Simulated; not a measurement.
# CsO2, PBE: a self-consistent calculation at fixed positions

Program: an electronic-structure code (development build), plane waves with its own PAW datasets. The cell is a known structure type with other elements put in, then strained and with its atoms displaced. It was generated, and needn't be a real material.

## Input

Lengths are in Å, energies in eV and positions fractional. Keys for the starting density, mixing and convergence are left out.

```yaml
crystal:
  lattice:
    - [-0.020593, 3.045609, 3.206903]
    - [2.958222, 0.045855, 3.140455]
    - [3.080628, 3.101566, -0.076551]
  atoms:
    - { symbol: Cs, position: [0.029549, 0.980875, 0.987324] }
    - { symbol: O, position: [0.294731, 0.169377, 0.227495] }
    - { symbol: O, position: [0.818395, 0.678594, 0.770571] }
kpoints:
  mp_grid: { grid: [5, 5, 5], shift: [0.5, 0.5, 0.0] }
magnetization:
  spin_polarized: false
scf:
  occupations: { method: gaussian, width: 0.2632 }
  lower_state_search: "off"
hamiltonian:
  pseudopotentials: { kind: paw }
  xc: pbe
basis:
  ecutwfc: 420
```

## Result

- Free energy: -6798.4579 eV per cell, -2266.1526 eV per atom (its zero depends on the PAW datasets)
- Energy extrapolated to zero smearing: -6798.3478 eV per cell
- Valence electrons: 21
- k-points at the start of the run: 63
- Spin: not polarised

Electrons near each atom are the smooth valence density's integral over a sphere (radii in Å: Cs 1.40, O 0.95). The spheres may overlap, only waves up to 11 Å⁻¹ are summed, and the values aren't ionic charges.

| Atom | Electrons |
|---|---|
| Cs 1 | 6.64 |
| O 2 | 5.31 |
| O 3 | 5.31 |

Long-wave Fourier components of the smooth valence density, as its integral over the cell times exp(-iG·r), in electrons:

| h k l | d, Å | Re | Im |
|---|---|---|---|
| 0 0 1 | 3.671 | 5.46 | 0.33 |
| 1 0 0 | 3.580 | 4.61 | -1.01 |
| 1 1 1 | 3.555 | 1.70 | -0.21 |
| 0 1 0 | 3.481 | 4.05 | 0.65 |
| 1 1 0 | 3.209 | -5.70 | -1.32 |
| 1 0 1 | 3.049 | -5.14 | 2.65 |
| 0 1 1 | 3.026 | -4.78 | -3.46 |
| 1 0 -1 | 2.254 | 7.36 | -2.66 |
| 0 1 -1 | 2.213 | 6.93 | 3.02 |
| 2 1 1 | 2.208 | 7.28 | -1.60 |
| 1 1 2 | 2.185 | 7.07 | 0.93 |
| 1 2 1 | 2.153 | 6.17 | 3.72 |
| 1 -1 0 | 2.113 | 5.01 | -4.87 |
| 1 1 -1 | 1.948 | 0.28 | -0.07 |

This state isn't known to be the ground state.
